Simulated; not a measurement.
# Rh4Y2Si4, PBE: a self-consistent calculation at fixed positions

Program: an electronic-structure code (development build), plane waves with its own PAW datasets. The cell matches entry 1539353 of the Crystallography Open Database, at 1.021 times its volume per atom.

## Input

Lengths are in Å, energies in eV and positions fractional. Keys for the starting density, mixing and convergence are left out.

```yaml
crystal:
  lattice:
    - [0.0, 0.0, 9.96961314]
    - [4.05128825, 0.0, 0.0]
    - [0.0, 4.05128825, 0.0]
  atoms:
    - { symbol: Rh, position: [0.25, 0.0, 0.5] }
    - { symbol: Rh, position: [0.75, 0.5, 0.0] }
    - { symbol: Rh, position: [0.25, 0.5, 0.0] }
    - { symbol: Rh, position: [0.75, 0.0, 0.5] }
    - { symbol: "Y", position: [0.0, 0.0, 0.0] }
    - { symbol: "Y", position: [0.5, 0.5, 0.5] }
    - { symbol: Si, position: [0.375, 0.0, 0.0] }
    - { symbol: Si, position: [0.875, 0.5, 0.5] }
    - { symbol: Si, position: [0.125, 0.5, 0.5] }
    - { symbol: Si, position: [0.625, 0.0, 0.0] }
kpoints:
  mp_grid: { grid: [2, 5, 5], shift: [0.5, 0.0, 0.0] }
magnetization:
  spin_polarized: false
scf:
  occupations: { method: gaussian, width: 0.2225 }
hamiltonian:
  pseudopotentials: { kind: paw }
  xc: pbe
basis:
  ecutwfc: 420
```

## Result

- Free energy: -35863.4390 eV per cell, -3586.3439 eV per atom (its zero depends on the PAW datasets)
- Energy extrapolated to zero smearing: -35863.3875 eV per cell
- Valence electrons: 106
- k-points at the start of the run: 6
- Spin: not polarised

Electrons near each atom are the smooth valence density's integral over a sphere (radii in Å: Rh 1.40, Y 1.40, Si 1.40). The spheres may overlap, only waves up to 11 Å⁻¹ are summed, and the values aren't ionic charges.

| Atom | Electrons |
|---|---|
| Rh 1 | 16.61 |
| Rh 2 | 16.61 |
| Rh 3 | 16.61 |
| Rh 4 | 16.61 |
| Y 5 | 8.86 |
| Y 6 | 8.86 |
| Si 7 | 3.91 |
| Si 8 | 3.91 |
| Si 9 | 3.91 |
| Si 10 | 3.91 |

Long-wave Fourier components of the smooth valence density, as its integral over the cell times exp(-iG·r), in electrons:

| h k l | d, Å | Re | Im |
|---|---|---|---|
| 2 0 0 | 4.985 | -40.8 | 0.00 |
| 1 0 1 | 3.753 | 8.09 | 0.00 |
| 1 0 -1 | 3.753 | 8.09 | 0.00 |
| 1 1 0 | 3.753 | 8.09 | 0.00 |
| 1 -1 0 | 3.753 | 8.09 | 0.00 |
| 0 1 1 | 2.865 | -27.7 | 0.00 |
| 0 1 -1 | 2.865 | -27.7 | 0.00 |
| 3 0 1 | 2.569 | 10.3 | 0.00 |
| 3 0 -1 | 2.569 | 10.3 | 0.00 |
| 3 1 0 | 2.569 | 10.3 | 0.00 |
| 3 -1 0 | 2.569 | 10.3 | 0.00 |
| 4 0 0 | 2.492 | 41.5 | 0.00 |
| 2 1 1 | 2.484 | 43.6 | 0.00 |
| 2 1 -1 | 2.484 | 43.6 | 0.00 |

This state isn't known to be the ground state.
